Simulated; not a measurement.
# Rh2Si2Te2, r2SCAN: a self-consistent calculation at fixed positions

Program: an electronic-structure code (development build), plane waves with its own PAW datasets. The cell is a known structure type with other elements put in, at an estimated volume. It was generated, and needn't be a real material.

## Input

Lengths are in Å, energies in eV and positions fractional. Keys for the starting density, mixing and convergence are left out.

```yaml
crystal:
  lattice:
    - [4.204047, 0.0, 0.0]
    - [0.0, 4.204047, 0.0]
    - [0.0, 0.0, 6.634999]
  atoms:
    - { symbol: Rh, position: [0.75, 0.25, 0.0] }
    - { symbol: Rh, position: [0.25, 0.75, 0.0] }
    - { symbol: Si, position: [0.25, 0.25, 0.175] }
    - { symbol: Si, position: [0.75, 0.75, 0.825] }
    - { symbol: Te, position: [0.25, 0.25, 0.679] }
    - { symbol: Te, position: [0.75, 0.75, 0.321] }
kpoints:
  mp_grid: { grid: [4, 4, 3], shift: [0.5, 0.5, 0.5] }
magnetization:
  spin_polarized: false
scf:
  occupations: { method: fermi_dirac }
  lower_state_search: "off"
hamiltonian:
  pseudopotentials: { kind: paw }
  xc: r2scan
basis:
  ecutwfc: 500
```

## Result

- Free energy: -28098.3089 eV per cell, -4683.0515 eV per atom (its zero depends on the PAW datasets)
- Energy extrapolated to zero smearing: -28098.2309 eV per cell
- Valence electrons: 74
- k-points at the start of the run: 6
- Spin: not polarised

Electrons near each atom are the smooth valence density's integral over a sphere (radii in Å: Rh 1.40, Si 1.40, Te 1.40). The spheres may overlap, only waves up to 11 Å⁻¹ are summed, and the values aren't ionic charges.

| Atom | Electrons |
|---|---|
| Rh 1 | 16.60 |
| Rh 2 | 16.60 |
| Si 3 | 3.57 |
| Si 4 | 3.57 |
| Te 5 | 13.98 |
| Te 6 | 13.98 |

Long-wave Fourier components of the smooth valence density, as its integral over the cell times exp(-iG·r), in electrons:

| h k l | d, Å | Re | Im |
|---|---|---|---|
| 0 0 1 | 6.635 | 21.3 | 0.00 |
| 0 1 1 | 3.551 | 16.5 | 0.00 |
| 0 1 -1 | 3.551 | -16.5 | 0.00 |
| 1 0 1 | 3.551 | 16.5 | 0.00 |
| 1 0 -1 | 3.551 | -16.5 | 0.00 |
| 0 0 2 | 3.317 | 8.92 | 0.00 |
| 1 1 0 | 2.973 | 0.91 | 0.00 |
| 1 -1 0 | 2.973 | -0.91 | 0.00 |
| 1 1 1 | 2.713 | 26.3 | 0.00 |
| 1 1 -1 | 2.713 | 26.3 | 0.00 |
| 1 -1 1 | 2.713 | -26.3 | 0.00 |
| 1 -1 -1 | 2.713 | -26.3 | 0.00 |
| 0 1 2 | 2.604 | -13.8 | 0.00 |
| 0 1 -2 | 2.604 | 13.8 | 0.00 |

This state isn't known to be the ground state.
